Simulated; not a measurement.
# Pb2EuCa5Si4, a composed functional: a self-consistent calculation at fixed positions

Program: an electronic-structure code (development build), plane waves with its own PAW datasets. The cell is a crystal's, with a point defect. It was generated, and needn't be a real material.

## Input

Lengths are in Å, energies in eV and positions fractional. Keys for the starting density, mixing and convergence are left out.

```yaml
crystal:
  lattice:
    - [4.832355, 6.100225, 0.021532]
    - [4.79486, -6.07101, 0.025595]
    - [-0.027712, 0.001861, -5.63744]
  atoms:
    - { symbol: Pb, position: [0.693969, 0.307666, 0.76296] }
    - { symbol: Pb, position: [0.309717, 0.698328, 0.264434] }
    - { symbol: Eu, position: [0.145761, 0.899722, 0.764873] }
    - { symbol: Ca, position: [0.878256, 0.116971, 0.266132] }
    - { symbol: Ca, position: [0.591334, 0.810921, 0.755913] }
    - { symbol: Ca, position: [0.381702, 0.174682, 0.277484] }
    - { symbol: Ca, position: [0.809427, 0.603223, 0.247692] }
    - { symbol: Ca, position: [0.1984, 0.41059, 0.743268] }
    - { symbol: Si, position: [0.157916, 0.148582, 0.042764] }
    - { symbol: Si, position: [0.866033, 0.860591, 0.484726] }
    - { symbol: Si, position: [0.8424, 0.839524, 0.996841] }
    - { symbol: Si, position: [0.154254, 0.159838, 0.538779] }
kpoints:
  mp_grid: { grid: [3, 3, 3], shift: [0.0, 0.5, 0.5] }
magnetization:
  spin_polarized: false
scf:
  occupations: { method: fermi_dirac, width: 0.0108 }
  lower_state_search: "off"
hamiltonian:
  pseudopotentials: { kind: paw }
  xc: { exchange: { slater: 0.34, rpbe: 0.66 }, correlation: pbe }
basis:
  ecutwfc: 420
```

## Result

- Free energy: -43706.3237 eV per cell, -3642.1936 eV per atom (its zero depends on the PAW datasets)
- Energy extrapolated to zero smearing: -43706.3123 eV per cell
- Valence electrons: 111
- k-points at the start of the run: 14
- Spin: not polarised

Electrons near each atom are the smooth valence density's integral over a sphere (radii in Å: Pb 1.40, Eu 1.40, Ca 1.40, Si 1.40). The spheres may overlap, only waves up to 11 Å⁻¹ are summed, and the values aren't ionic charges.

| Atom | Electrons |
|---|---|
| Pb 1 | 11.93 |
| Pb 2 | 11.96 |
| Eu 3 | 15.19 |
| Ca 4 | 8.95 |
| Ca 5 | 8.69 |
| Ca 6 | 8.97 |
| Ca 7 | 8.82 |
| Ca 8 | 8.77 |
| Si 9 | 3.76 |
| Si 10 | 3.60 |
| Si 11 | 3.62 |
| Si 12 | 3.92 |

Long-wave Fourier components of the smooth valence density, as its integral over the cell times exp(-iG·r), in electrons:

| h k l | d, Å | Re | Im |
|---|---|---|---|
| 1 0 0 | 7.573 | 6.75 | -7.47 |
| 0 1 0 | 7.528 | 11.1 | 4.01 |
| 1 -1 0 | 6.085 | 3.45 | -6.25 |
| 0 0 1 | 5.637 | -0.94 | 5.64 |
| 1 1 0 | 4.813 | 12.5 | -4.96 |
| 1 0 -1 | 4.538 | -0.28 | 0.48 |
| 0 1 -1 | 4.530 | -2.31 | -1.87 |
| 1 0 1 | 4.506 | 1.39 | 3.19 |
| 0 1 1 | 4.495 | 2.26 | 4.81 |
| 1 -1 1 | 4.137 | 4.45 | -3.12 |
| 1 -1 -1 | 4.134 | -4.94 | -1.05 |
| 2 0 0 | 3.787 | -26.0 | -2.99 |
| 0 2 0 | 3.764 | -16.6 | 3.59 |
| 2 -1 0 | 3.747 | 10.2 | -3.86 |

This state isn't known to be the ground state.
